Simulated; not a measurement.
# Te4Si2, PBE: a self-consistent calculation at fixed positions

Program: an electronic-structure code (development build), plane waves with its own PAW datasets. The cell is disordered. It was generated, and needn't be a real material.

## Input

Lengths are in Å, energies in eV and positions fractional. Keys for the starting density, mixing and convergence are left out.

```yaml
crystal:
  lattice:
    - [5.396668, -0.820564, -0.392961]
    - [0.525594, 7.178154, 1.050439]
    - [0.417825, 0.783868, 5.83693]
  atoms:
    - { symbol: Te, position: [0.76155, 0.140863, 0.676881] }
    - { symbol: Te, position: [0.77742, 0.602401, 0.776739] }
    - { symbol: Te, position: [0.211159, 0.516003, 0.394293] }
    - { symbol: Te, position: [0.283135, 0.25468, 0.986575] }
    - { symbol: Si, position: [0.709823, 0.809673, 0.204047] }
    - { symbol: Si, position: [0.216557, 0.935697, 0.510814] }
kpoints:
  mp_grid: { grid: [4, 3, 3], shift: [0.0, 0.5, 0.0] }
magnetization:
  spin_polarized: false
scf:
  occupations: { method: fermi_dirac }
  lower_state_search: "off"
hamiltonian:
  pseudopotentials: { kind: paw }
  xc: pbe
basis:
  ecutwfc: 420
```

## Result

- Free energy: -29186.3287 eV per cell, -4864.3881 eV per atom (its zero depends on the PAW datasets)
- Energy extrapolated to zero smearing: -29186.2258 eV per cell
- Valence electrons: 72
- k-points at the start of the run: 19
- Spin: not polarised

Electrons near each atom are the smooth valence density's integral over a sphere (radii in Å: Te 1.40, Si 1.40). The spheres may overlap, only waves up to 11 Å⁻¹ are summed, and the values aren't ionic charges.

| Atom | Electrons |
|---|---|
| Te 1 | 13.83 |
| Te 2 | 13.84 |
| Te 3 | 13.83 |
| Te 4 | 13.82 |
| Si 5 | 2.52 |
| Si 6 | 2.54 |

Long-wave Fourier components of the smooth valence density, as its integral over the cell times exp(-iG·r), in electrons:

| h k l | d, Å | Re | Im |
|---|---|---|---|
| 0 1 0 | 6.960 | -13.0 | -11.2 |
| 0 0 1 | 5.670 | -2.79 | 15.7 |
| 1 0 0 | 5.452 | 3.59 | 0.43 |
| 0 1 1 | 5.154 | 7.72 | -4.15 |
| 1 -1 0 | 4.480 | 5.84 | 6.01 |
| 1 1 0 | 4.126 | -12.7 | 11.7 |
| 1 0 1 | 3.936 | -30.3 | -2.19 |
| 1 0 -1 | 3.923 | 20.3 | -4.60 |
| 0 1 -1 | 3.897 | -1.78 | -11.3 |
| 1 -1 -1 | 3.862 | 8.52 | -13.2 |
| 1 1 1 | 3.639 | -7.43 | -6.94 |
| 0 2 0 | 3.480 | 0.65 | -20.0 |
| 0 2 1 | 3.420 | 0.31 | -0.75 |
| 1 -1 1 | 3.248 | 26.0 | -12.3 |

This state isn't known to be the ground state.
